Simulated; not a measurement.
# Tl2Ba3Cl2O5, PBE: a self-consistent calculation at fixed positions

Program: an electronic-structure code (development build), plane waves with its own PAW datasets. The cell is strained, with displaced atoms. It was generated, and needn't be a real material.

## Input

Lengths are in Å, energies in eV and positions fractional. Keys for the starting density, mixing and convergence are left out.

```yaml
crystal:
  lattice:
    - [0.031877, 4.353433, 0.07765]
    - [4.523819, 0.031877, -0.030144]
    - [2.365743, 1.96624, -13.125195]
  atoms:
    - { symbol: Tl, position: [0.539925, 0.590588, 0.824459] }
    - { symbol: Tl, position: [0.441743, 0.409981, 0.171744] }
    - { symbol: Ba, position: [0.05179, 0.985098, 0.003518] }
    - { symbol: Ba, position: [0.17953, 0.186129, 0.664982] }
    - { symbol: Ba, position: [0.816327, 0.85009, 0.336901] }
    - { symbol: Cl, position: [0.718985, 0.707871, 0.577784] }
    - { symbol: Cl, position: [0.315192, 0.304184, 0.415728] }
    - { symbol: O, position: [0.481059, 0.48148, 0.015216] }
    - { symbol: O, position: [0.605634, 0.122969, 0.823851] }
    - { symbol: O, position: [0.093962, 0.626935, 0.798176] }
    - { symbol: O, position: [0.426726, 0.923512, 0.19758] }
    - { symbol: O, position: [0.970393, 0.462183, 0.19055] }
kpoints:
  mp_grid: { grid: [4, 4, 2], shift: [0.5, 0.0, 0.0] }
magnetization:
  spin_polarized: false
scf:
  occupations: { method: fermi_dirac }
  lower_state_search: "off"
hamiltonian:
  pseudopotentials: { kind: paw }
  xc: pbe
basis:
  ecutwfc: 420
```

## Result

- Free energy: -45741.0586 eV per cell, -3811.7549 eV per atom (its zero depends on the PAW datasets)
- Energy extrapolated to zero smearing: -45741.0382 eV per cell
- Valence electrons: 100
- k-points at the start of the run: 16
- Spin: not polarised

Electrons near each atom are the smooth valence density's integral over a sphere (radii in Å: Tl 1.40, Ba 1.40, Cl 1.28, O 0.95). The spheres may overlap, only waves up to 11 Å⁻¹ are summed, and the values aren't ionic charges.

| Atom | Electrons |
|---|---|
| Tl 1 | 11.38 |
| Tl 2 | 11.48 |
| Ba 3 | 7.28 |
| Ba 4 | 7.32 |
| Ba 5 | 7.34 |
| Cl 6 | 6.23 |
| Cl 7 | 6.23 |
| O 8 | 5.57 |
| O 9 | 5.54 |
| O 10 | 5.59 |
| O 11 | 5.55 |
| O 12 | 5.57 |

Long-wave Fourier components of the smooth valence density, as its integral over the cell times exp(-iG·r), in electrons:

| h k l | d, Å | Re | Im |
|---|---|---|---|
| 0 0 1 | 13.142 | 13.9 | -1.03 |
| 0 0 2 | 6.571 | -17.3 | -0.91 |
| 0 1 1 | 4.468 | -11.2 | -0.51 |
| 0 1 0 | 4.447 | -13.2 | 0.78 |
| 0 0 3 | 4.381 | -15.5 | -1.76 |
| 1 0 0 | 4.317 | -15.1 | -4.10 |
| 1 0 1 | 4.269 | -10.5 | -2.36 |
| 0 1 2 | 4.042 | -1.03 | 1.65 |
| 0 1 -1 | 3.997 | -2.39 | -0.20 |
| 1 0 -1 | 3.953 | -5.32 | -3.77 |
| 1 0 2 | 3.844 | -2.15 | -1.31 |
| 0 1 3 | 3.452 | 10.8 | 2.22 |
| 1 0 -2 | 3.411 | 9.28 | 1.91 |
| 0 1 -2 | 3.406 | 9.58 | -4.38 |

This state isn't known to be the ground state.
